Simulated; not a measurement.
# CeBi2O4BrAs, a composed functional: a self-consistent calculation at fixed positions

Program: an electronic-structure code (development build), plane waves with its own PAW datasets. The cell is a crystal's, with a point defect. It was generated, and needn't be a real material.

## Input

Lengths are in Å, energies in eV and positions fractional. Keys for the starting density, mixing and convergence are left out.

```yaml
crystal:
  lattice:
    - [4.230432, 0.082588, -0.115382]
    - [0.082588, 4.186811, -0.105201]
    - [-0.273975, -0.2498, 9.695792]
  atoms:
    - { symbol: Ce, position: [0.992596, 0.063713, 0.002295] }
    - { symbol: Bi, position: [0.47273, 0.503479, 0.74076] }
    - { symbol: Bi, position: [0.483506, 0.501017, 0.274031] }
    - { symbol: O, position: [0.49358, 0.013154, 0.853747] }
    - { symbol: O, position: [0.952295, 0.547644, 0.856897] }
    - { symbol: O, position: [0.56789, 0.033718, 0.135599] }
    - { symbol: O, position: [0.050522, 0.486429, 0.129983] }
    - { symbol: Br, position: [0.988822, 0.998039, 0.502993] }
    - { symbol: As, position: [0.508559, 0.991433, 0.398598] }
kpoints:
  mp_grid: { grid: [4, 4, 2], shift: [0.5, 0.0, 0.0] }
magnetization:
  spin_polarized: false
scf:
  occupations: { method: gaussian, width: 0.0271 }
  lower_state_search: standard
hamiltonian:
  pseudopotentials: { kind: paw }
  xc: { exchange: r2scan, correlation: pbe }
total_charge: 2
basis:
  ecutwfc: 500
```

## Result

- Free energy: -41356.9418 eV per cell, -4595.2158 eV per atom (its zero depends on the PAW datasets)
- Energy extrapolated to zero smearing: -41356.9418 eV per cell
- Valence electrons: 86
- k-points at the start of the run: 16
- Spin: not polarised

Electrons near each atom are the smooth valence density's integral over a sphere (radii in Å: Ce 1.40, Bi 1.40, O 0.95, Br 1.40, As 1.40). The spheres may overlap, only waves up to 11 Å⁻¹ are summed, and the values aren't ionic charges.

| Atom | Electrons |
|---|---|
| Ce 1 | 9.09 |
| Bi 2 | 12.38 |
| Bi 3 | 12.78 |
| O 4 | 5.57 |
| O 5 | 5.57 |
| O 6 | 5.57 |
| O 7 | 5.62 |
| Br 8 | 6.19 |
| As 9 | 14.46 |

Long-wave Fourier components of the smooth valence density, as its integral over the cell times exp(-iG·r), in electrons:

| h k l | d, Å | Re | Im |
|---|---|---|---|
| 0 0 1 | 9.676 | 5.19 | -7.77 |
| 0 0 2 | 4.838 | -9.18 | 13.3 |
| 1 0 0 | 4.223 | -21.0 | 0.38 |
| 0 1 0 | 4.181 | 2.18 | -2.15 |
| 1 0 -1 | 3.950 | 13.5 | -5.79 |
| 0 1 -1 | 3.908 | -3.57 | 3.35 |
| 1 0 1 | 3.796 | 14.1 | 7.50 |
| 0 1 1 | 3.771 | -7.17 | -9.94 |
| 1 0 -2 | 3.270 | 23.3 | 14.7 |
| 0 1 -2 | 3.243 | 29.6 | -10.6 |
| 0 0 3 | 3.225 | -5.68 | -12.5 |
| 1 0 2 | 3.100 | 19.7 | -9.60 |
| 0 1 2 | 3.089 | 22.4 | 6.50 |
| 1 1 0 | 3.028 | -4.60 | 4.58 |

This state isn't known to be the ground state.
